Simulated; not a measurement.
# Ru6Zr6Si6, a composed functional: a self-consistent calculation at fixed positions

Program: an electronic-structure code (development build), plane waves with its own PAW datasets. The cell is a slab in vacuum. It was generated, and needn't be a real material.

## Input

Lengths are in Å, energies in eV and positions fractional. Keys for the starting density, mixing and convergence are left out.

```yaml
crystal:
  lattice:
    - [6.720243, 0.0, 0.0]
    - [0.012831, -3.688884, 0.0]
    - [0.0, 0.0, 28.37028959]
  atoms:
    - { symbol: Ru, position: [0.483306, 0.057527, 0.39020169] }
    - { symbol: Ru, position: [0.978696, 0.983893, 0.59395521] }
    - { symbol: Ru, position: [0.122998, 0.002385, 0.44214104] }
    - { symbol: Ru, position: [0.597102, 0.023465, 0.64752142] }
    - { symbol: Ru, position: [0.470394, 0.052455, 0.48991045] }
    - { symbol: Ru, position: [0.956442, 0.956527, 0.70039079] }
    - { symbol: Zr, position: [0.685825, 0.528016, 0.3283586] }
    - { symbol: Zr, position: [0.192754, 0.565113, 0.52691112] }
    - { symbol: Zr, position: [0.780377, 0.451486, 0.42983262] }
    - { symbol: Zr, position: [0.267986, 0.50845, 0.64387879] }
    - { symbol: Zr, position: [0.145741, 0.493031, 0.35792039] }
    - { symbol: Zr, position: [0.660872, 0.437794, 0.55231959] }
    - { symbol: Si, position: [0.366794, 0.54061, 0.44448411] }
    - { symbol: Si, position: [0.881878, 0.531436, 0.63929436] }
    - { symbol: Si, position: [0.321765, 0.082589, 0.29960921] }
    - { symbol: Si, position: [0.833596, 0.983265, 0.51383944] }
    - { symbol: Si, position: [0.863562, 0.94553, 0.36706018] }
    - { symbol: Si, position: [0.350322, 0.958315, 0.57901862] }
kpoints:
  mp_grid: { grid: [3, 5, 1], shift: [0.5, 0.5, 0.0] }
magnetization:
  spin_polarized: false
scf:
  occupations: { method: fermi_dirac }
  lower_state_search: "off"
hamiltonian:
  pseudopotentials: { kind: paw }
  xc: { exchange: { pbe: 0.84, rpbe: 0.16 }, correlation: vwn5 }
efield:
  axis: 3
  dipole_correction: true
basis:
  ecutwfc: 420
```

## Result

- Free energy: -64860.7855 eV per cell, -3603.3770 eV per atom (its zero depends on the PAW datasets)
- Energy extrapolated to zero smearing: -64860.5537 eV per cell
- Valence electrons: 192
- k-points at the start of the run: 8
- Spin: not polarised

Electrons near each atom are the smooth valence density's integral over a sphere (radii in Å: Ru 1.40, Zr 1.40, Si 1.40). The spheres may overlap, only waves up to 11 Å⁻¹ are summed, and the values aren't ionic charges.

| Atom | Electrons |
|---|---|
| Ru 1 | 15.32 |
| Ru 2 | 15.51 |
| Ru 3 | 15.32 |
| Ru 4 | 15.02 |
| Ru 5 | 15.61 |
| Ru 6 | 14.89 |
| Zr 7 | 10.29 |
| Zr 8 | 10.32 |
| Zr 9 | 10.20 |
| Zr 10 | 10.09 |
| Zr 11 | 10.18 |
| Zr 12 | 10.36 |
| Si 13 | 4.21 |
| Si 14 | 3.99 |
| Si 15 | 3.14 |
| Si 16 | 3.92 |
| Si 17 | 4.15 |
| Si 18 | 4.00 |

Long-wave Fourier components of the smooth valence density, as its integral over the cell times exp(-iG·r), in electrons:

| h k l | d, Å | Re | Im |
|---|---|---|---|
| 0 0 1 | 28.370 | -142 | 7.52 |
| 0 0 2 | 14.185 | 39.5 | -2.32 |
| 0 0 3 | 9.457 | 30.4 | -10.7 |
| 0 0 4 | 7.093 | -32.6 | 15.9 |
| 1 0 0 | 6.720 | -0.17 | -0.47 |
| 1 0 1 | 6.539 | -0.91 | 19.3 |
| 1 0 -1 | 6.539 | 10.1 | -11.1 |
| 1 0 2 | 6.073 | -4.03 | -22.8 |
| 1 0 -2 | 6.073 | -16.5 | 1.78 |
| 0 0 5 | 5.674 | 2.31 | -8.08 |
| 1 0 3 | 5.478 | 2.55 | 10.7 |
| 1 0 -3 | 5.478 | 11.2 | 12.4 |
| 1 0 4 | 4.878 | 4.88 | -1.78 |
| 1 0 -4 | 4.878 | -4.02 | -9.40 |

This state isn't known to be the ground state.
